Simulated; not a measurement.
# Ga2Ni4Hf2, r2SCAN with spin-orbit coupling: a self-consistent calculation at fixed positions

Program: an electronic-structure code (development build), plane waves with its own PAW datasets. The cell is strained, with displaced atoms. It was generated, and needn't be a real material.

## Input

Lengths are in Å, energies in eV and positions fractional. Keys for the starting density, mixing and convergence are left out.

```yaml
crystal:
  lattice:
    - [-3.022272, -0.065812, 2.907656]
    - [3.204395, 0.050458, 3.089779]
    - [0.116271, 5.975362, -0.015354]
  atoms:
    - { symbol: Ga, position: [0.998163, 0.974657, 0.997083] }
    - { symbol: Ga, position: [0.467784, 0.478883, 0.497843] }
    - { symbol: Ni, position: [0.995924, 0.518059, 0.268599] }
    - { symbol: Ni, position: [0.491835, 0.990215, 0.749988] }
    - { symbol: Ni, position: [0.009588, 0.454344, 0.765725] }
    - { symbol: Ni, position: [0.511177, 0.01018, 0.223124] }
    - { symbol: Hf, position: [0.993526, 0.012687, 0.473994] }
    - { symbol: Hf, position: [0.487331, 0.558966, 0.992025] }
kpoints:
  mp_grid: { grid: [4, 4, 3], shift: [0.5, 0.0, 0.5] }
magnetization:
  noncollinear: true
  spin_orbit: true
scf:
  occupations: { method: fermi_dirac }
hamiltonian:
  pseudopotentials: { kind: paw_fr }
  xc: r2scan
basis:
  ecutwfc: 500
```

## Result

- Free energy: -62369.0901 eV per cell, -7796.1363 eV per atom (its zero depends on the PAW datasets)
- Energy extrapolated to zero smearing: -62369.0156 eV per cell
- Valence electrons: 150
- k-points at the start of the run: 24
- Spin: spinor wavefunctions, with every site's spin moment under 0.01 μB

Electrons near each atom are the smooth valence density's integral over a sphere (radii in Å: Ga 1.40, Ni 1.38, Hf 1.40). The spheres may overlap, only waves up to 11 Å⁻¹ are summed, and the values aren't ionic charges.

| Atom | Electrons |
|---|---|
| Ga 1 | 12.48 |
| Ga 2 | 12.32 |
| Ni 3 | 17.99 |
| Ni 4 | 17.95 |
| Ni 5 | 17.87 |
| Ni 6 | 17.99 |
| Hf 7 | 24.21 |
| Hf 8 | 24.28 |

Long-wave Fourier components of the smooth valence density, as the integral over the cell of the density times exp(-iG·r), in electrons:

| h k l | d, Å | Re | Im |
|---|---|---|---|
| 0 0 1 | 5.972 | 2.79 | -2.28 |
| 0 1 0 | 4.447 | 2.01 | 3.58 |
| 1 0 0 | 4.189 | 0.28 | -3.07 |
| 0 1 1 | 3.606 | -11.2 | 7.65 |
| 0 1 -1 | 3.529 | -17.6 | 13.6 |
| 1 0 -1 | 3.480 | -24.1 | 3.82 |
| 1 0 1 | 3.381 | -17.4 | -4.03 |
| 1 -1 0 | 3.107 | -2.49 | 12.3 |
| 1 1 0 | 2.995 | -2.49 | -2.72 |
| 0 0 2 | 2.986 | -1.32 | 9.25 |
| 1 -1 -1 | 2.801 | 3.04 | 5.47 |
| 1 -1 1 | 2.714 | -9.51 | 2.53 |
| 1 1 -1 | 2.684 | -9.32 | -3.71 |
| 1 1 1 | 2.670 | 5.32 | -7.20 |

This state isn't known to be the ground state.
